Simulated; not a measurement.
# O4CaGeLi2, r2SCAN0: a self-consistent calculation at fixed positions

Program: an electronic-structure code (development build), plane waves with its own PAW datasets. The cell is strained, with displaced atoms. It was generated, and needn't be a real material.

## Input

Lengths are in Å, energies in eV and positions fractional. Keys for the starting density, mixing and convergence are left out.

```yaml
crystal:
  lattice:
    - [-2.597634, 2.604468, 3.296212]
    - [2.684242, -2.58688, 3.350014]
    - [2.524642, 2.513887, -3.282501]
  atoms:
    - { symbol: O, position: [0.32358, 0.309068, 0.41202] }
    - { symbol: O, position: [0.6705, 0.016148, 0.977408] }
    - { symbol: O, position: [0.929452, 0.967871, 0.642915] }
    - { symbol: O, position: [0.045008, 0.650557, 0.975677] }
    - { symbol: Ca, position: [0.515421, 0.507507, 0.977471] }
    - { symbol: Ge, position: [0.028069, 0.028064, 0.006246] }
    - { symbol: Li, position: [0.696569, 0.243895, 0.466267] }
    - { symbol: Li, position: [0.248605, 0.748218, 0.498611] }
kpoints:
  mp_grid: { grid: [3, 3, 3], shift: [0, 0, 0] }
magnetization:
  spin_polarized: false
scf:
  occupations: { method: methfessel_paxton, width: 0.0459 }
hamiltonian:
  pseudopotentials: { kind: paw }
  xc: r2scan0
basis:
  ecutwfc: 500
```

## Result

The hybrid ran on the mesh above. Its free energy and density were then corrected to a 5×4×5 mesh, by adding the change that an r2SCAN run showed between the two meshes.

- Free energy: -8812.1616 eV per cell, -1101.5202 eV per atom (its zero depends on the PAW datasets)
- Valence electrons: 54
- k-points at the start of the run: 14
- Spin: not polarised

Electrons near each atom are the smooth valence density's integral over a sphere (radii in Å: O 0.95, Ca 1.40, Ge 1.40, Li 1.40). The spheres may overlap, only waves up to 11 Å⁻¹ are summed, and the values aren't ionic charges.

| Atom | Electrons |
|---|---|
| O 1 | 6.03 |
| O 2 | 5.87 |
| O 3 | 6.12 |
| O 4 | 5.77 |
| Ca 5 | 8.51 |
| Ge 6 | 17.07 |
| Li 7 | 3.64 |
| Li 8 | 3.25 |

Long-wave Fourier components of the smooth valence density, as the integral over the cell of the density times exp(-iG·r), in electrons:

| h k l | d, Å | Re | Im |
|---|---|---|---|
| 0 1 0 | 4.151 | 9.43 | -1.66 |
| 1 0 0 | 4.066 | 8.16 | -0.60 |
| 1 0 -1 | 4.047 | 10.6 | 0.53 |
| 0 1 -1 | 4.043 | 8.90 | 1.78 |
| 1 -1 0 | 3.702 | 16.1 | 0.95 |
| 0 0 1 | 3.599 | 15.2 | 2.93 |
| 1 1 -1 | 3.322 | 9.93 | -5.24 |
| 1 -1 -1 | 2.603 | 6.50 | -0.06 |
| 1 -1 1 | 2.558 | 4.20 | 1.70 |
| 0 2 -1 | 2.490 | 18.1 | -16.7 |
| 1 1 0 | 2.469 | 13.6 | 9.78 |
| 2 0 -1 | 2.455 | 17.2 | -16.8 |
| 1 1 -2 | 2.414 | 13.5 | 9.61 |
| 1 -2 0 | 2.228 | 4.27 | 11.3 |

This state isn't known to be the ground state.
